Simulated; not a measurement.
# Li2S2H2, PBE: a self-consistent calculation at fixed positions

Program: an electronic-structure code (development build), plane waves with its own PAW datasets. The cell matches entry 1532758 of the Crystallography Open Database, at 0.985 times its volume per atom.

## Input

Lengths are in Å, energies in eV and positions fractional. Keys for the starting density, mixing and convergence are left out.

```yaml
crystal:
  lattice:
    - [-6.125885, 0.0, 0.0]
    - [0.0, -2.795062, 2.743513]
    - [0.0, 2.795062, 2.743513]
  atoms:
    - { symbol: Li, position: [0.5, 0.50166, 0.50166] }
    - { symbol: Li, position: [0.0, 0.50166, 0.50166] }
    - { symbol: S, position: [0.25, 0.47534, 0.99876] }
    - { symbol: S, position: [0.75, 0.99876, 0.47534] }
    - { symbol: H, position: [0.75, 0.98349, 0.13309] }
    - { symbol: H, position: [0.25, 0.13309, 0.98349] }
kpoints:
  mp_grid: { grid: [3, 5, 5], shift: [0.0, 0.5, 0.5] }
magnetization:
  spin_polarized: false
scf:
  occupations: { method: cold, width: 0.0144 }
  lower_state_search: "off"
hamiltonian:
  pseudopotentials: { kind: paw }
  xc: pbe
basis:
  ecutwfc: 420
```

## Result

- Free energy: -2249.8999 eV per cell, -374.9833 eV per atom (its zero depends on the PAW datasets)
- Energy extrapolated to zero smearing: -2249.8999 eV per cell
- Valence electrons: 20
- k-points at the start of the run: 18
- Spin: not polarised

Electrons near each atom are the smooth valence density's integral over a sphere (radii in Å: Li 1.40, S 1.32, H 0.66). The spheres may overlap, only waves up to 11 Å⁻¹ are summed, and the values aren't ionic charges.

| Atom | Electrons |
|---|---|
| Li 1 | 2.78 |
| Li 2 | 2.78 |
| S 3 | 5.55 |
| S 4 | 5.55 |
| H 5 | 0.76 |
| H 6 | 0.76 |

Long-wave Fourier components of the smooth valence density, as its integral over the cell times exp(-iG·r), in electrons:

| h k l | d, Å | Re | Im |
|---|---|---|---|
| 0 0 1 | 3.916 | -3.11 | -1.02 |
| 0 1 0 | 3.916 | -3.11 | -1.02 |
| 1 0 1 | 3.299 | 1.10 | -6.42 |
| 1 0 -1 | 3.299 | -1.10 | -6.42 |
| 1 1 0 | 3.299 | -1.10 | 6.42 |
| 1 -1 0 | 3.299 | 1.10 | 6.42 |
| 2 0 0 | 3.063 | -2.83 | 0.00 |
| 0 1 -1 | 2.795 | -0.45 | 0.00 |
| 0 1 1 | 2.744 | -0.15 | -1.67 |
| 1 1 -1 | 2.543 | -1.49 | 0.00 |
| 1 -1 1 | 2.543 | 1.49 | 0.00 |
| 2 0 1 | 2.413 | -4.00 | 0.65 |
| 2 0 -1 | 2.413 | -4.00 | -0.65 |
| 2 1 0 | 2.413 | -4.00 | 0.65 |

This state isn't known to be the ground state.
